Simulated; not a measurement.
# Hg4Yb4, PBE: a self-consistent calculation at fixed positions

Program: an electronic-structure code (development build), plane waves with its own PAW datasets. The cell is strained, with displaced atoms. It was generated, and needn't be a real material.

## Input

Lengths are in Å, energies in eV and positions fractional. Keys for the starting density, mixing and convergence are left out.

```yaml
crystal:
  lattice:
    - [3.67287, 0.163173, -3.735691]
    - [0.214791, 7.886469, -0.111556]
    - [3.845332, 0.051618, 3.908152]
  atoms:
    - { symbol: Hg, position: [0.976682, 0.972033, 0.961728] }
    - { symbol: Hg, position: [0.016148, 0.506461, 0.008709] }
    - { symbol: Hg, position: [0.455068, 0.999086, 0.426188] }
    - { symbol: Hg, position: [0.495775, 0.480422, 0.506076] }
    - { symbol: Yb, position: [0.029143, 0.283256, 0.452457] }
    - { symbol: Yb, position: [0.015337, 0.764382, 0.498012] }
    - { symbol: Yb, position: [0.484258, 0.212127, 0.007745] }
    - { symbol: Yb, position: [0.474341, 0.763602, 0.014019] }
kpoints:
  mp_grid: { grid: [4, 3, 4], shift: [0.0, 0.5, 0.5] }
magnetization:
  spin_polarized: false
scf:
  occupations: { method: fermi_dirac }
  lower_state_search: "off"
hamiltonian:
  pseudopotentials: { kind: paw }
  xc: pbe
basis:
  ecutwfc: 420
```

## Result

- Free energy: -110437.3997 eV per cell, -13804.6750 eV per atom (its zero depends on the PAW datasets)
- Energy extrapolated to zero smearing: -110437.1948 eV per cell
- Valence electrons: 176
- k-points at the start of the run: 24
- Spin: not polarised

Electrons near each atom are the smooth valence density's integral over a sphere (radii in Å: Hg 1.40, Yb 1.40). The spheres may overlap, only waves up to 11 Å⁻¹ are summed, and the values aren't ionic charges.

| Atom | Electrons |
|---|---|
| Hg 1 | 18.65 |
| Hg 2 | 18.60 |
| Hg 3 | 18.69 |
| Hg 4 | 18.60 |
| Yb 5 | 22.01 |
| Yb 6 | 21.98 |
| Yb 7 | 22.01 |
| Yb 8 | 22.01 |

Long-wave Fourier components of the smooth valence density, as the integral over the cell of the density times exp(-iG·r), in electrons:

| h k l | d, Å | Re | Im |
|---|---|---|---|
| 0 1 0 | 7.874 | 4.44 | 2.77 |
| 0 0 1 | 5.481 | 2.14 | -13.2 |
| 1 0 0 | 5.231 | 0.33 | -15.5 |
| 0 1 1 | 4.540 | 4.22 | 2.17 |
| 1 1 0 | 4.484 | -9.10 | 5.28 |
| 0 1 -1 | 4.458 | 14.5 | 6.80 |
| 1 -1 0 | 4.240 | -7.49 | -5.68 |
| 0 2 0 | 3.937 | -12.0 | 13.4 |
| 1 0 -1 | 3.818 | -12.2 | -0.51 |
| 1 0 1 | 3.752 | -19.8 | 10.2 |
| 1 1 -1 | 3.477 | 4.03 | -7.54 |
| 1 1 1 | 3.464 | -12.3 | 17.6 |
| 1 -1 -1 | 3.395 | -12.5 | -5.59 |
| 1 -1 1 | 3.315 | -4.22 | 16.4 |

This state isn't known to be the ground state.
